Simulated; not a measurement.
# Er6P6Lu3, a composed functional: a self-consistent calculation at fixed positions

Program: an electronic-structure code (development build), plane waves with its own PAW datasets. The cell is a known structure type with other elements put in, at an estimated volume. It was generated, and needn't be a real material.

## Input

Lengths are in Å, energies in eV and positions fractional. Keys for the starting density, mixing and convergence are left out.

```yaml
crystal:
  lattice:
    - [7.119026, 0.0, 0.0]
    - [-3.559513, 6.16526, 0.0]
    - [0.0, 0.0, 7.572447]
  atoms:
    - { symbol: Er, position: [0.135, 0.0, 0.1667] }
    - { symbol: Er, position: [0.0, 0.135, 0.83337] }
    - { symbol: Er, position: [0.865, 0.865, 0.50003] }
    - { symbol: Er, position: [0.5198, 0.0, 0.6667] }
    - { symbol: Er, position: [0.0, 0.5198, 0.33337] }
    - { symbol: Er, position: [0.4802, 0.4802, 3.0e-05] }
    - { symbol: P, position: [0.2279, 0.8875, 0.4581] }
    - { symbol: P, position: [0.1125, 0.3404, 0.12477] }
    - { symbol: P, position: [0.6596, 0.7721, 0.79143] }
    - { symbol: P, position: [0.8875, 0.2279, 0.5419] }
    - { symbol: P, position: [0.3404, 0.1125, 0.87523] }
    - { symbol: P, position: [0.7721, 0.6596, 0.20857] }
    - { symbol: Lu, position: [0.6034, 0.0, 0.1667] }
    - { symbol: Lu, position: [0.0, 0.6034, 0.83337] }
    - { symbol: Lu, position: [0.3966, 0.3966, 0.50003] }
kpoints:
  mp_grid: { grid: [3, 3, 3], shift: [0.0, 0.0, 0.0] }
magnetization:
  spin_polarized: false
scf:
  occupations: { method: gaussian, width: 0.2919 }
  lower_state_search: "off"
hamiltonian:
  pseudopotentials: { kind: paw }
  xc: { exchange: { b88: 0.19, pbe: 0.81 }, correlation: pbe }
basis:
  ecutwfc: 420
```

## Result

- Free energy: -121314.2990 eV per cell, -8087.6199 eV per atom (its zero depends on the PAW datasets)
- Energy extrapolated to zero smearing: -121312.6238 eV per cell
- Valence electrons: 237
- k-points at the start of the run: 8
- Spin: not polarised

Electrons near each atom are the smooth valence density's integral over a sphere (radii in Å: Er 1.40, P 1.39, Lu 1.40). The spheres may overlap, only waves up to 11 Å⁻¹ are summed, and the values aren't ionic charges.

| Atom | Electrons |
|---|---|
| Er 1 | 20.49 |
| Er 2 | 20.49 |
| Er 3 | 20.49 |
| Er 4 | 20.55 |
| Er 5 | 20.55 |
| Er 6 | 20.55 |
| P 7 | 4.94 |
| P 8 | 4.94 |
| P 9 | 4.94 |
| P 10 | 4.94 |
| P 11 | 4.94 |
| P 12 | 4.94 |
| Lu 13 | 22.66 |
| Lu 14 | 22.66 |
| Lu 15 | 22.66 |

Long-wave Fourier components of the smooth valence density, as its integral over the cell times exp(-iG·r), in electrons:

| h k l | d, Å | Re | Im |
|---|---|---|---|
| 0 1 0 | 6.165 | 15.9 | 0.00 |
| 1 0 0 | 6.165 | 15.9 | 0.00 |
| 1 -1 0 | 6.165 | 15.9 | 0.00 |
| 0 1 1 | 4.781 | 4.26 | -7.37 |
| 0 1 -1 | 4.781 | -2.57 | -4.45 |
| 1 0 1 | 4.781 | -2.57 | -4.45 |
| 1 0 -1 | 4.781 | 4.26 | -7.37 |
| 1 -1 1 | 4.781 | -8.52 | 0.00 |
| 1 -1 -1 | 4.781 | 5.13 | 0.00 |
| 1 1 0 | 3.559 | -27.5 | 33.4 |
| 1 -2 0 | 3.559 | -27.5 | 33.4 |
| 2 -1 0 | 3.559 | -27.5 | -33.4 |
| 0 1 2 | 3.226 | -34.9 | -60.3 |
| 0 1 -2 | 3.226 | -27.9 | 48.2 |

This state isn't known to be the ground state.
